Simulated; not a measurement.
# Ba2Ti2O6, r2SCAN: a self-consistent calculation at fixed positions

Program: an electronic-structure code (development build), plane waves with its own PAW datasets. The cell matches entry 9014774 of the Crystallography Open Database, at 0.989 times its volume per atom.

## Input

Lengths are in Å, energies in eV and positions fractional. Keys for the starting density, mixing and convergence are left out.

```yaml
crystal:
  lattice:
    - [-3.97519578, -2.82398307, 2.83045895]
    - [0.0, 0.0, 5.6609179]
    - [-3.97519578, 2.82398307, 2.83045895]
  atoms:
    - { symbol: Ba, position: [0.0, 0.0, 0.0] }
    - { symbol: Ba, position: [0.5, 0.5, 0.5] }
    - { symbol: Ti, position: [0.25, 0.26, 0.25], spin: 1.0 }
    - { symbol: Ti, position: [0.75, 0.76, 0.75], spin: 1.0 }
    - { symbol: O, position: [0.0, 0.49, 0.0] }
    - { symbol: O, position: [0.5, 0.99, 0.5] }
    - { symbol: O, position: [0.497, 0.487, 0.003] }
    - { symbol: O, position: [0.997, 0.987, 0.503] }
    - { symbol: O, position: [0.003, 0.487, 0.497] }
    - { symbol: O, position: [0.503, 0.987, 0.997] }
kpoints:
  mp_grid: { grid: [4, 4, 4], shift: [0.5, 0.0, 0.5] }
magnetization:
  spin_polarized: true
scf:
  occupations: { method: fermi_dirac }
hamiltonian:
  pseudopotentials: { kind: paw }
  xc: r2scan
total_charge: -2
basis:
  ecutwfc: 500
```

## Result

- Free energy: -20340.2369 eV per cell, -2034.0237 eV per atom (its zero depends on the PAW datasets)
- Energy extrapolated to zero smearing: -20340.1867 eV per cell
- Valence electrons: 82
- k-points at the start of the run: 17
- Spin: collinear
- Total spin moment of the cell: about 1.8 μB

Electrons near each atom are the smooth valence density's integral over a sphere (radii in Å: Ba 1.40, Ti 1.40, O 0.95). The spheres may overlap, only waves up to 11 Å⁻¹ are summed, and the values aren't ionic charges. The spin moments are the program's own, from other spheres that don't overlap.

| Atom | Electrons | Spin moment, μB |
|---|---|---|
| Ba 1 | 7.54 | 0.01 |
| Ba 2 | 7.54 | 0.01 |
| Ti 3 | 12.15 | 0.57 |
| Ti 4 | 12.15 | 0.57 |
| O 5 | 5.82 | 0.00 |
| O 6 | 5.82 | 0.00 |
| O 7 | 5.83 | -0.01 |
| O 8 | 5.83 | -0.01 |
| O 9 | 5.83 | -0.01 |
| O 10 | 5.83 | -0.01 |

Long-wave Fourier components of the smooth valence density, as its integral over the cell times exp(-iG·r), in electrons:

| h k l | d, Å | Re | Im |
|---|---|---|---|
| 0 1 1 | 3.998 | -17.5 | 0.84 |
| 1 1 0 | 3.998 | -17.5 | 0.84 |
| 1 0 1 | 3.975 | -17.5 | 0.00 |
| 1 2 1 | 2.830 | 11.3 | -3.54 |
| 1 0 -1 | 2.824 | 11.2 | 0.00 |
| 0 1 -1 | 2.819 | 11.2 | -1.77 |
| 1 1 2 | 2.819 | 11.2 | -1.77 |
| 1 -1 0 | 2.819 | 11.2 | 1.77 |
| 2 1 1 | 2.819 | 11.2 | -1.77 |
| 0 2 0 | 2.306 | 13.9 | 4.80 |
| 2 2 2 | 2.306 | 13.9 | 4.80 |
| 0 0 2 | 2.302 | 14.0 | 0.00 |
| 2 0 0 | 2.302 | 14.0 | 0.00 |
| 0 2 2 | 1.999 | 29.6 | 1.58 |

This state isn't known to be the ground state.
